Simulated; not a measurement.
# N2LaNi2, r2SCAN: a self-consistent calculation at fixed positions

Program: an electronic-structure code (development build), plane waves with its own PAW datasets. The cell is a known structure type with other elements put in, then strained and with its atoms displaced. It was generated, and needn't be a real material.

## Input

Lengths are in Å, energies in eV and positions fractional. Keys for the starting density, mixing and convergence are left out.

```yaml
crystal:
  lattice:
    - [-0.028059, 3.419635, 0.014598]
    - [3.397182, -0.028059, 0.031185]
    - [1.631795, 1.671088, -5.718905]
  atoms:
    - { symbol: "N", position: [0.367548, 0.352423, 0.280071] }
    - { symbol: "N", position: [0.641426, 0.634485, 0.719806] }
    - { symbol: La, position: [0.997838, 0.995186, 0.994572] }
    - { symbol: Ni, position: [0.750395, 0.254164, 0.495599] }
    - { symbol: Ni, position: [0.246012, 0.75669, 0.497776] }
kpoints:
  mp_grid: { grid: [6, 6, 3], shift: [0.0, 0.0, 0.0] }
magnetization:
  spin_polarized: false
scf:
  occupations: { method: tetrahedron }
  lower_state_search: "off"
hamiltonian:
  pseudopotentials: { kind: paw }
  xc: r2scan
basis:
  ecutwfc: 500
```

## Result

- Free energy: -18725.3649 eV per cell, -3745.0730 eV per atom (its zero depends on the PAW datasets)
- Valence electrons: 57
- k-points at the start of the run: 56
- Spin: not polarised

Electrons near each atom are the smooth valence density's integral over a sphere (radii in Å: N 1.02, La 1.40, Ni 1.38). The spheres may overlap, only waves up to 11 Å⁻¹ are summed, and the values aren't ionic charges.

| Atom | Electrons |
|---|---|
| N 1 | 4.70 |
| N 2 | 4.70 |
| La 3 | 8.20 |
| Ni 4 | 17.97 |
| Ni 5 | 17.97 |

Long-wave Fourier components of the smooth valence density, as its integral over the cell times exp(-iG·r), in electrons:

| h k l | d, Å | Re | Im |
|---|---|---|---|
| 0 0 1 | 5.741 | -26.7 | -0.41 |
| 1 0 0 | 3.285 | 0.19 | 0.21 |
| 0 1 0 | 3.273 | 0.16 | -0.05 |
| 1 0 1 | 3.269 | -0.20 | 0.33 |
| 0 1 1 | 3.241 | -0.61 | 0.10 |
| 0 0 2 | 2.870 | 24.1 | 1.37 |
| 0 1 -1 | 2.564 | 7.94 | 0.19 |
| 1 0 -1 | 2.561 | 7.35 | -0.19 |
| 1 0 2 | 2.539 | 7.86 | 0.10 |
| 0 1 2 | 2.517 | 8.21 | 0.48 |
| 1 -1 0 | 2.430 | -16.2 | -1.53 |
| 1 1 1 | 2.390 | -16.2 | 0.31 |
| 1 -1 1 | 2.243 | 24.0 | 1.63 |
| 1 -1 -1 | 2.232 | 24.2 | 0.52 |

This state isn't known to be the ground state.
